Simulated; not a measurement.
# Br4Mg2S, Hartree-Fock: a self-consistent calculation at fixed positions

Program: an electronic-structure code (development build), plane waves with its own PAW datasets. The cell is a crystal's, with a point defect. It was generated, and needn't be a real material.

## Input

Lengths are in Å, energies in eV and positions fractional. Keys for the starting density, mixing and convergence are left out.

```yaml
crystal:
  lattice:
    - [1.916158, 3.338028, 0.033077]
    - [-1.870061, 3.311413, -0.040817]
    - [0.263506, -0.015936, 13.981095]
  atoms:
    - { symbol: Br, position: [0.378754, 0.323234, 0.106849] }
    - { symbol: Br, position: [0.738398, 0.636651, 0.600434] }
    - { symbol: Br, position: [0.320976, 0.336915, 0.390311] }
    - { symbol: Br, position: [0.667562, 0.639763, 0.893117] }
    - { symbol: Mg, position: [0.986794, 0.015291, 0.996433] }
    - { symbol: Mg, position: [0.998921, 0.982643, 0.491826] }
    - { symbol: S, position: [0.353911, 0.348684, 0.766703] }
kpoints:
  mp_grid: { grid: [3, 3, 1], shift: [0, 0, 0] }
magnetization:
  spin_polarized: false
scf:
  occupations: { method: fermi_dirac }
hamiltonian:
  pseudopotentials: { kind: paw }
  xc: hf
basis:
  ecutwfc: 420
```

## Result

The hybrid ran on the mesh above. Its free energy and density were then corrected to a 5×6×2 mesh, by adding the change that a PBE run showed between the two meshes.

- Free energy: -15696.0781 eV per cell, -2242.2969 eV per atom (its zero depends on the PAW datasets)
- Valence electrons: 54
- k-points at the start of the run: 5
- Spin: not polarised

Electrons near each atom are the smooth valence density's integral over a sphere (radii in Å: Br 1.40, Mg 1.40, S 1.32). The spheres may overlap, only waves up to 11 Å⁻¹ are summed, and the values aren't ionic charges.

| Atom | Electrons |
|---|---|
| Br 1 | 6.21 |
| Br 2 | 6.25 |
| Br 3 | 6.24 |
| Br 4 | 6.28 |
| Mg 5 | 8.91 |
| Mg 6 | 8.94 |
| S 7 | 4.94 |

Long-wave Fourier components of the smooth valence density, as its integral over the cell times exp(-iG·r), in electrons:

| h k l | d, Å | Re | Im |
|---|---|---|---|
| 0 0 1 | 13.973 | 0.50 | 5.15 |
| 0 0 2 | 6.987 | 18.5 | 2.49 |
| 0 0 3 | 4.658 | -1.53 | -4.45 |
| 0 0 4 | 3.493 | 4.93 | 0.09 |
| 1 1 0 | 3.325 | 7.24 | 4.29 |
| 1 0 0 | 3.309 | 6.93 | -0.70 |
| 0 1 0 | 3.269 | 5.28 | -2.93 |
| 1 0 1 | 3.243 | -6.90 | -0.33 |
| 1 1 -1 | 3.236 | -2.60 | 0.39 |
| 1 1 1 | 3.232 | 5.64 | -2.26 |
| 0 1 -1 | 3.208 | 4.53 | 0.35 |
| 1 0 -1 | 3.197 | 2.65 | 0.97 |
| 0 1 1 | 3.159 | -4.04 | -4.20 |
| 1 0 2 | 3.028 | 15.9 | 3.55 |

This state isn't known to be the ground state.
